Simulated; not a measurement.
# B4Au2, PBE: a self-consistent calculation at fixed positions

Program: an electronic-structure code (development build), plane waves with its own PAW datasets. The cell is disordered. It was generated, and needn't be a real material.

## Input

Lengths are in Å, energies in eV and positions fractional. Keys for the starting density, mixing and convergence are left out.

```yaml
crystal:
  lattice:
    - [3.898357, 1.173718, -0.699304]
    - [-0.359504, 4.317925, -0.2637]
    - [-0.176006, 0.845766, 3.912476]
  atoms:
    - { symbol: B, position: [0.995085, 0.291026, 0.500799] }
    - { symbol: B, position: [0.531869, 0.528975, 0.146571] }
    - { symbol: B, position: [0.116393, 0.022392, 0.970586] }
    - { symbol: B, position: [0.985357, 0.551732, 0.040627] }
    - { symbol: Au, position: [0.662723, 0.990702, 0.243027] }
    - { symbol: Au, position: [0.274501, 0.692449, 0.584438] }
kpoints:
  mp_grid: { grid: [5, 4, 5], shift: [0.0, 0.0, 0.5] }
magnetization:
  spin_polarized: false
scf:
  occupations: { method: fermi_dirac }
  lower_state_search: "off"
hamiltonian:
  pseudopotentials: { kind: paw }
  xc: pbe
basis:
  ecutwfc: 420
```

## Result

- Free energy: -26914.9643 eV per cell, -4485.8274 eV per atom (its zero depends on the PAW datasets)
- Energy extrapolated to zero smearing: -26914.9305 eV per cell
- Valence electrons: 50
- k-points at the start of the run: 51
- Spin: not polarised

Electrons near each atom are the smooth valence density's integral over a sphere (radii in Å: B 1.15, Au 1.40). The spheres may overlap, only waves up to 11 Å⁻¹ are summed, and the values aren't ionic charges.

| Atom | Electrons |
|---|---|
| B 1 | 2.62 |
| B 2 | 2.86 |
| B 3 | 2.65 |
| B 4 | 2.63 |
| Au 5 | 18.23 |
| Au 6 | 18.19 |

Long-wave Fourier components of the smooth valence density, as its integral over the cell times exp(-iG·r), in electrons:

| h k l | d, Å | Re | Im |
|---|---|---|---|
| 0 1 0 | 4.160 | 7.03 | 13.2 |
| 1 0 0 | 3.964 | -6.37 | -2.49 |
| 0 0 1 | 3.889 | -8.62 | -8.42 |
| 1 1 0 | 3.298 | 5.69 | 10.1 |
| 0 1 1 | 3.161 | -0.85 | -20.6 |
| 1 0 -1 | 3.078 | -15.1 | 3.80 |
| 0 1 -1 | 2.602 | 7.19 | 3.69 |
| 1 -1 0 | 2.574 | -12.7 | 13.7 |
| 1 0 1 | 2.549 | 14.8 | 13.4 |
| 1 1 -1 | 2.518 | -15.0 | -11.3 |
| 1 1 1 | 2.512 | -1.14 | 8.82 |
| 1 -1 -1 | 2.432 | 1.67 | -5.16 |
| 0 2 0 | 2.080 | 2.73 | -4.45 |
| 1 2 0 | 2.059 | -8.70 | 11.8 |

This state isn't known to be the ground state.
